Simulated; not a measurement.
# Fe2Ti2N6, BLYP: a self-consistent calculation at fixed positions

Program: an electronic-structure code (development build), plane waves with its own PAW datasets. The cell is a known structure type with other elements put in, at an estimated volume. It was generated, and needn't be a real material.

## Input

Lengths are in Å, energies in eV and positions fractional. Keys for the starting density, mixing and convergence are left out.

```yaml
crystal:
  lattice:
    - [5.27821644, 0.0, 0.0]
    - [-2.63910822, 4.57107127, 0.0]
    - [0.0, -3.04737713, 4.8675288]
  atoms:
    - { symbol: Fe, position: [0.35689, 0.71378, 0.07067] }
    - { symbol: Fe, position: [0.64311, 0.28622, 0.92933] }
    - { symbol: Ti, position: [0.14722, 0.29444, 0.44166] }
    - { symbol: Ti, position: [0.85278, 0.70556, 0.55834] }
    - { symbol: "N", position: [0.56415, 0.51491, 0.73488] }
    - { symbol: "N", position: [0.21997, 0.78412, 0.73488] }
    - { symbol: "N", position: [0.95076, 0.17073, 0.73488] }
    - { symbol: "N", position: [0.43585, 0.48509, 0.26512] }
    - { symbol: "N", position: [0.78003, 0.21588, 0.26512] }
    - { symbol: "N", position: [0.04924, 0.82927, 0.26512] }
kpoints:
  mp_grid: { grid: [4, 5, 4], shift: [0.0, 0.5, 0.0] }
magnetization:
  spin_polarized: false
scf:
  occupations: { method: methfessel_paxton, width: 0.0176 }
  lower_state_search: "off"
hamiltonian:
  pseudopotentials: { kind: paw }
  xc: blyp
basis:
  ecutwfc: 420
```

## Result

- Free energy: -16298.6732 eV per cell, -1629.8673 eV per atom (its zero depends on the PAW datasets)
- Energy extrapolated to zero smearing: -16298.6732 eV per cell
- Valence electrons: 86
- k-points at the start of the run: 42
- Spin: not polarised

Electrons near each atom are the smooth valence density's integral over a sphere (radii in Å: Fe 1.40, Ti 1.40, N 1.02). The spheres may overlap, only waves up to 11 Å⁻¹ are summed, and the values aren't ionic charges.

| Atom | Electrons |
|---|---|
| Fe 1 | 15.36 |
| Fe 2 | 15.36 |
| Ti 3 | 11.75 |
| Ti 4 | 11.75 |
| N 5 | 4.71 |
| N 6 | 4.71 |
| N 7 | 4.72 |
| N 8 | 4.71 |
| N 9 | 4.71 |
| N 10 | 4.72 |

Long-wave Fourier components of the smooth valence density, as its integral over the cell times exp(-iG·r), in electrons:

| h k l | d, Å | Re | Im |
|---|---|---|---|
| 0 0 1 | 4.867 | 4.52 | 0.00 |
| 0 1 -1 | 4.362 | -3.73 | 0.00 |
| 1 0 0 | 4.362 | -3.73 | 0.00 |
| 1 -1 0 | 4.362 | -3.73 | 0.00 |
| 1 0 -1 | 3.874 | -12.8 | 0.00 |
| 1 -1 1 | 3.874 | -12.8 | 0.00 |
| 0 1 0 | 3.874 | -12.8 | 0.00 |
| 0 1 -2 | 2.853 | -29.8 | 0.00 |
| 1 0 1 | 2.853 | -29.8 | 0.00 |
| 1 -1 -1 | 2.853 | -29.8 | 0.00 |
| 1 1 -1 | 2.639 | 25.3 | 0.00 |
| 1 -2 1 | 2.639 | 25.3 | 0.00 |
| 2 -1 0 | 2.639 | 25.3 | 0.00 |
| 0 1 1 | 2.461 | 2.31 | 0.00 |

This state isn't known to be the ground state.
